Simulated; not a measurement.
# F2SeCr2, PBE: a self-consistent calculation at fixed positions

Program: an electronic-structure code (development build), plane waves with its own PAW datasets. The cell is a crystal's, with a point defect. It was generated, and needn't be a real material.

## Input

Lengths are in Å, energies in eV and positions fractional. Keys for the starting density, mixing and convergence are left out.

```yaml
crystal:
  lattice:
    - [3.581972, -0.023616, 0.002087]
    - [-0.023616, 3.484622, -0.082895]
    - [0.003796, -0.15077, 6.079676]
  atoms:
    - { symbol: F, position: [0.757956, 0.242399, 0.997939] }
    - { symbol: F, position: [0.229464, 0.739927, 0.005186] }
    - { symbol: Se, position: [0.227427, 0.258695, 0.617897] }
    - { symbol: Cr, position: [0.20038, 0.27344, 0.222391] }
    - { symbol: Cr, position: [0.730872, 0.722082, 0.750799] }
kpoints:
  mp_grid: { grid: [5, 5, 3], shift: [0.0, 0.0, 0.0] }
magnetization:
  spin_polarized: false
scf:
  occupations: { method: tetrahedron }
  lower_state_search: "off"
hamiltonian:
  pseudopotentials: { kind: paw }
  xc: pbe
basis:
  ecutwfc: 420
```

## Result

- Free energy: -13837.3579 eV per cell, -2767.4716 eV per atom (its zero depends on the PAW datasets)
- Valence electrons: 58
- k-points at the start of the run: 38
- Spin: not polarised

Electrons near each atom are the smooth valence density's integral over a sphere (radii in Å: F 0.96, Se 1.40, Cr 1.40). The spheres may overlap, only waves up to 11 Å⁻¹ are summed, and the values aren't ionic charges.

| Atom | Electrons |
|---|---|
| F 1 | 6.68 |
| F 2 | 6.68 |
| Se 3 | 15.18 |
| Cr 4 | 13.00 |
| Cr 5 | 13.03 |

Long-wave Fourier components of the smooth valence density, as its integral over the cell times exp(-iG·r), in electrons:

| h k l | d, Å | Re | Im |
|---|---|---|---|
| 0 0 1 | 6.074 | 4.68 | 9.75 |
| 1 0 0 | 3.582 | 4.68 | -11.4 |
| 0 1 0 | 3.481 | -4.04 | -11.9 |
| 1 0 1 | 3.086 | -10.8 | 3.67 |
| 0 1 -1 | 3.086 | 11.0 | 7.32 |
| 1 0 -1 | 3.084 | 11.5 | 9.59 |
| 0 0 2 | 3.037 | -6.35 | -14.2 |
| 0 1 1 | 2.959 | -10.5 | 5.70 |
| 1 -1 0 | 2.513 | 15.2 | 5.22 |
| 1 1 0 | 2.480 | -15.6 | -3.65 |
| 1 -1 1 | 2.352 | -11.9 | 6.35 |
| 0 1 -2 | 2.346 | 13.5 | -2.20 |
| 1 1 -1 | 2.324 | 12.8 | 7.12 |
| 1 0 2 | 2.317 | -12.1 | -3.62 |

This state isn't known to be the ground state.
